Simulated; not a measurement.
# Mo2Ta2N2, B3LYP5: a self-consistent calculation at fixed positions

Program: an electronic-structure code (development build), plane waves with its own PAW datasets. The cell is strained, with displaced atoms. It was generated, and needn't be a real material.

## Input

Lengths are in Å, energies in eV and positions fractional. Keys for the starting density, mixing and convergence are left out.

```yaml
crystal:
  lattice:
    - [3.176173, 0.021485, 0.009081]
    - [0.021485, 3.121789, -0.031156]
    - [0.022991, -0.078875, 8.026107]
  atoms:
    - { symbol: Mo, position: [0.986982, 0.47014, 0.89104], spin: 2.0 }
    - { symbol: Mo, position: [0.509349, 0.942031, 0.098001], spin: 2.0 }
    - { symbol: Ta, position: [0.033764, 0.48758, 0.338501] }
    - { symbol: Ta, position: [0.503546, 0.008485, 0.680082] }
    - { symbol: "N", position: [0.975245, 0.514144, 0.632694] }
    - { symbol: "N", position: [0.510155, 0.999885, 0.380955] }
kpoints:
  mp_grid: { grid: [3, 4, 1], shift: [0, 0, 0] }
magnetization:
  spin_polarized: true
scf:
  occupations: { method: cold, width: 0.0394 }
hamiltonian:
  pseudopotentials: { kind: paw }
  xc: b3lyp5
basis:
  ecutwfc: 420
```

## Result

The hybrid ran on the mesh above. Its free energy and density were then corrected to a 6×6×3 mesh, by adding the change that a BLYP run showed between the two meshes.

- Free energy: -30571.3659 eV per cell, -5095.2277 eV per atom (its zero depends on the PAW datasets)
- Valence electrons: 64
- k-points at the start of the run: 7
- Spin: collinear
- Total spin moment of the cell: about 0.2 μB

Electrons near each atom are the smooth valence density's integral over a sphere (radii in Å: Mo 1.40, Ta 1.40, N 1.02). The spheres may overlap, only waves up to 11 Å⁻¹ are summed, and the values aren't ionic charges. The spin moments are the program's own, from other spheres that don't overlap.

| Atom | Electrons | Spin moment, μB |
|---|---|---|
| Mo 1 | 12.98 | 0.02 |
| Mo 2 | 12.73 | 0.11 |
| Ta 3 | 11.23 | 0.09 |
| Ta 4 | 11.37 | 0.04 |
| N 5 | 5.09 | 0.00 |
| N 6 | 5.02 | 0.00 |

Long-wave Fourier components of the smooth valence density, as its integral over the cell times exp(-iG·r), in electrons:

| h k l | d, Å | Re | Im |
|---|---|---|---|
| 0 0 1 | 8.025 | 2.67 | 1.64 |
| 0 0 2 | 4.012 | -4.15 | 1.47 |
| 1 0 0 | 3.176 | -0.21 | 0.64 |
| 0 1 0 | 3.121 | -0.36 | 0.77 |
| 1 0 1 | 2.959 | -2.36 | 3.71 |
| 1 0 -1 | 2.947 | 1.04 | -1.76 |
| 0 1 -1 | 2.929 | -1.70 | 3.59 |
| 0 1 1 | 2.889 | 2.51 | -1.02 |
| 0 0 3 | 2.675 | 10.2 | -3.02 |
| 1 0 2 | 2.497 | 0.91 | 15.0 |
| 0 1 -2 | 2.488 | -3.42 | 14.8 |
| 1 0 -2 | 2.483 | -1.43 | -13.7 |
| 0 1 2 | 2.440 | 3.73 | -12.7 |
| 1 1 0 | 2.241 | -23.6 | -2.06 |

This state isn't known to be the ground state.
